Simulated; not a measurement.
# Yb2Rh4Ge4, PBE +U: a self-consistent calculation at fixed positions

Program: an electronic-structure code (development build), plane waves with its own PAW datasets. The cell is a known structure type with other elements put in, at an estimated volume. It was generated, and needn't be a real material.

## Input

Lengths are in Å, energies in eV and positions fractional. Keys for the starting density, mixing and convergence are left out.

```yaml
crystal:
  lattice:
    - [4.09755388, 4.09755388, 0.0]
    - [6.14633082, 2.04877694, -5.11232192]
    - [2.04877694, 6.14633082, -5.11232192]
  atoms:
    - { symbol: Yb, position: [0.0, 0.0, 0.0] }
    - { symbol: Yb, position: [0.5, 0.5, 0.5] }
    - { symbol: Rh, position: [0.25, 0.0, 0.5] }
    - { symbol: Rh, position: [0.75, 0.5, 0.0] }
    - { symbol: Rh, position: [0.25, 0.5, 0.0] }
    - { symbol: Rh, position: [0.75, 0.0, 0.5] }
    - { symbol: Ge, position: [0.251, 0.1245, 0.1245] }
    - { symbol: Ge, position: [0.751, 0.6245, 0.6245] }
    - { symbol: Ge, position: [0.249, 0.3755, 0.3755] }
    - { symbol: Ge, position: [0.749, 0.8755, 0.8755] }
kpoints:
  mp_grid: { grid: [5, 4, 4], shift: [0.5, 0.5, 0.5] }
magnetization:
  spin_polarized: true
scf:
  occupations: { method: fermi_dirac, width: 0.1234 }
hamiltonian:
  pseudopotentials: { kind: paw }
  xc: pbe
  hubbard:
    projectors: all-electron-ortho-atomic
    sites:
      - { species: Rh, l: d, u_eff: 1.11 }
      - { species: Yb, l: f, u_eff: 4.79 }
basis:
  ecutwfc: 420
```

## Result

- Free energy: -70385.7373 eV per cell, -7038.5737 eV per atom (its zero depends on the PAW datasets)
- Energy extrapolated to zero smearing: -70385.6461 eV per cell
- Valence electrons: 172
- k-points at the start of the run: 26
- Spin: collinear, with every site's spin moment under 0.01 μB

Electrons near each atom are the smooth valence density's integral over a sphere (radii in Å: Yb 1.40, Rh 1.40, Ge 1.40). The spheres may overlap, only waves up to 11 Å⁻¹ are summed, and the values aren't ionic charges.

| Atom | Electrons |
|---|---|
| Yb 1 | 22.18 |
| Yb 2 | 22.18 |
| Rh 3 | 16.54 |
| Rh 4 | 16.54 |
| Rh 5 | 16.54 |
| Rh 6 | 16.54 |
| Ge 7 | 13.48 |
| Ge 8 | 13.48 |
| Ge 9 | 13.48 |
| Ge 10 | 13.48 |

Long-wave Fourier components of the smooth valence density, as its integral over the cell times exp(-iG·r), in electrons:

| h k l | d, Å | Re | Im |
|---|---|---|---|
| 0 1 1 | 5.112 | -16.1 | 0.00 |
| 1 0 1 | 3.804 | 6.37 | 0.00 |
| 1 1 2 | 3.804 | 6.37 | 0.00 |
| 1 1 0 | 3.804 | 6.37 | 0.00 |
| 1 2 1 | 3.804 | 6.37 | 0.00 |
| 0 1 -1 | 2.897 | 28.5 | 0.00 |
| 2 2 2 | 2.897 | 28.5 | 0.00 |
| 1 2 3 | 2.620 | 55.1 | 0.00 |
| 1 3 2 | 2.620 | 55.1 | 0.00 |
| 1 -1 0 | 2.620 | 55.1 | 0.00 |
| 1 0 -1 | 2.620 | 55.1 | 0.00 |
| 0 2 2 | 2.556 | 31.1 | 0.00 |
| 2 3 3 | 2.521 | 65.9 | 0.00 |
| 0 0 2 | 2.521 | 65.9 | 0.00 |

This state isn't known to be the ground state.
